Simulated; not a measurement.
# Fe2O6Sr2, PBE +U: a self-consistent calculation at fixed positions

Program: an electronic-structure code (development build), plane waves with its own PAW datasets. The cell is a known structure type with other elements put in, at an estimated volume. It was generated, and needn't be a real material.

## Input

Lengths are in Å, energies in eV and positions fractional. Keys for the starting density, mixing and convergence are left out.

```yaml
crystal:
  lattice:
    - [0.0, 3.96243883, 3.96243883]
    - [3.96243883, 0.0, 3.96243883]
    - [3.96243883, 3.96243883, 0.0]
  atoms:
    - { symbol: Fe, position: [0.0, 0.0, 0.0], spin: 4.0 }
    - { symbol: Fe, position: [0.5, 0.5, 0.5], spin: 4.0 }
    - { symbol: O, position: [0.75, 0.25, 0.25] }
    - { symbol: O, position: [0.25, 0.75, 0.75] }
    - { symbol: O, position: [0.25, 0.75, 0.25] }
    - { symbol: O, position: [0.75, 0.25, 0.75] }
    - { symbol: O, position: [0.25, 0.25, 0.75] }
    - { symbol: O, position: [0.75, 0.75, 0.25] }
    - { symbol: Sr, position: [0.25, 0.25, 0.25] }
    - { symbol: Sr, position: [0.75, 0.75, 0.75] }
kpoints:
  mp_grid: { grid: [4, 4, 4], shift: [0.0, 0.0, 0.0] }
magnetization:
  spin_polarized: true
scf:
  occupations: { method: fermi_dirac }
hamiltonian:
  pseudopotentials: { kind: paw }
  xc: pbe
  hubbard:
    projectors: all-electron-ortho-atomic
    sites: [{ species: Fe, l: d, u_eff: 6.27 }]
basis:
  ecutwfc: 420
```

## Result

- Free energy: -19451.8782 eV per cell, -1945.1878 eV per atom (its zero depends on the PAW datasets)
- Energy extrapolated to zero smearing: -19451.8086 eV per cell
- Valence electrons: 88
- k-points at the start of the run: 8
- Spin: collinear
- Total spin moment of the cell: about 8.6 μB

Electrons near each atom are the smooth valence density's integral over a sphere (radii in Å: Fe 1.40, O 0.95, Sr 1.40). The spheres may overlap, only waves up to 11 Å⁻¹ are summed, and the values aren't ionic charges. The spin moments are the program's own, from other spheres that don't overlap.

| Atom | Electrons | Spin moment, μB |
|---|---|---|
| Fe 1 | 15.96 | 3.78 |
| Fe 2 | 15.96 | 3.78 |
| O 3 | 5.64 | 0.05 |
| O 4 | 5.64 | 0.05 |
| O 5 | 5.64 | 0.05 |
| O 6 | 5.64 | 0.05 |
| O 7 | 5.64 | 0.05 |
| O 8 | 5.64 | 0.05 |
| Sr 9 | 8.02 | 0.00 |
| Sr 10 | 8.02 | 0.00 |

Long-wave Fourier components of the smooth valence density, as its integral over the cell times exp(-iG·r), in electrons:

| h k l | d, Å | Re | Im |
|---|---|---|---|
| 1 1 0 | 3.962 | 23.3 | 0.00 |
| 0 1 1 | 3.962 | 23.3 | 0.00 |
| 1 0 1 | 3.962 | 23.3 | 0.00 |
| 1 -1 0 | 2.802 | 21.2 | 0.00 |
| 0 1 -1 | 2.802 | 21.2 | 0.00 |
| 1 0 -1 | 2.802 | 21.2 | 0.00 |
| 1 2 1 | 2.802 | 21.2 | 0.00 |
| 2 1 1 | 2.802 | 21.2 | 0.00 |
| 1 1 2 | 2.802 | 21.2 | 0.00 |
| 0 2 0 | 2.288 | -8.98 | 0.00 |
| 2 0 0 | 2.288 | -8.98 | 0.00 |
| 0 0 2 | 2.288 | -8.98 | 0.00 |
| 2 2 2 | 2.288 | -8.98 | 0.00 |
| 2 2 0 | 1.981 | 38.7 | 0.00 |

This state isn't known to be the ground state.
